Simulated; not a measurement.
# Na2Sc2Se4S, r2SCAN: a self-consistent calculation at fixed positions

Program: an electronic-structure code (development build), plane waves with its own PAW datasets. The cell is a crystal's, with a point defect. It was generated, and needn't be a real material.

## Input

Lengths are in Å, energies in eV and positions fractional. Keys for the starting density, mixing and convergence are left out.

```yaml
crystal:
  lattice:
    - [6.215074, 3.5819, -0.012012]
    - [-2.074572, 3.586889, 0.000358]
    - [2.060798, 1.188408, 7.284766]
  atoms:
    - { symbol: Na, position: [0.993599, 0.999105, 0.005821] }
    - { symbol: Na, position: [0.489277, 0.486865, 0.004329] }
    - { symbol: Sc, position: [0.989911, 0.490875, 0.498225] }
    - { symbol: Sc, position: [0.48889, 0.007946, 0.507366] }
    - { symbol: Se, position: [0.260023, 0.499864, 0.714182] }
    - { symbol: Se, position: [0.739865, 0.013023, 0.733335] }
    - { symbol: Se, position: [0.218474, 0.015332, 0.285654] }
    - { symbol: Se, position: [0.739853, 0.509594, 0.290547] }
    - { symbol: S, position: [0.128855, 0.485038, 0.09685] }
kpoints:
  mp_grid: { grid: [3, 4, 3], shift: [0.0, 0.5, 0.0] }
magnetization:
  spin_polarized: false
scf:
  occupations: { method: methfessel_paxton, width: 0.0289 }
  lower_state_search: "off"
hamiltonian:
  pseudopotentials: { kind: paw }
  xc: r2scan
total_charge: -1
basis:
  ecutwfc: 500
```

## Result

- Free energy: -30080.1490 eV per cell, -3342.2388 eV per atom (its zero depends on the PAW datasets)
- Energy extrapolated to zero smearing: -30080.1489 eV per cell
- Valence electrons: 111
- k-points at the start of the run: 18
- Spin: not polarised

Electrons near each atom are the smooth valence density's integral over a sphere (radii in Å: Na 1.40, Sc 1.40, Se 1.40, S 1.32). The spheres may overlap, only waves up to 11 Å⁻¹ are summed, and the values aren't ionic charges.

| Atom | Electrons |
|---|---|
| Na 1 | 8.51 |
| Na 2 | 8.37 |
| Sc 3 | 9.36 |
| Sc 4 | 9.30 |
| Se 5 | 15.10 |
| Se 6 | 15.10 |
| Se 7 | 15.11 |
| Se 8 | 15.13 |
| S 9 | 5.45 |

Long-wave Fourier components of the smooth valence density, as its integral over the cell times exp(-iG·r), in electrons:

| h k l | d, Å | Re | Im |
|---|---|---|---|
| 0 0 1 | 7.289 | -10.3 | -2.81 |
| 1 0 0 | 6.823 | 3.72 | -3.85 |
| 1 0 1 | 5.988 | 0.57 | -8.17 |
| 1 0 -1 | 4.355 | 4.22 | 4.01 |
| 0 1 0 | 4.144 | -4.10 | -3.33 |
| 1 0 2 | 3.728 | -5.18 | -2.65 |
| 0 0 2 | 3.644 | -14.7 | -1.32 |
| 0 1 1 | 3.603 | -0.55 | 2.66 |
| 0 1 -1 | 3.602 | -1.35 | -2.42 |
| 1 -1 0 | 3.544 | 2.03 | 2.43 |
| 1 1 0 | 3.539 | -0.28 | 2.67 |
| 2 0 1 | 3.538 | 1.48 | -3.13 |
| 2 0 0 | 3.411 | -18.8 | -6.01 |
| 1 -1 1 | 3.409 | -19.2 | -0.57 |

This state isn't known to be the ground state.
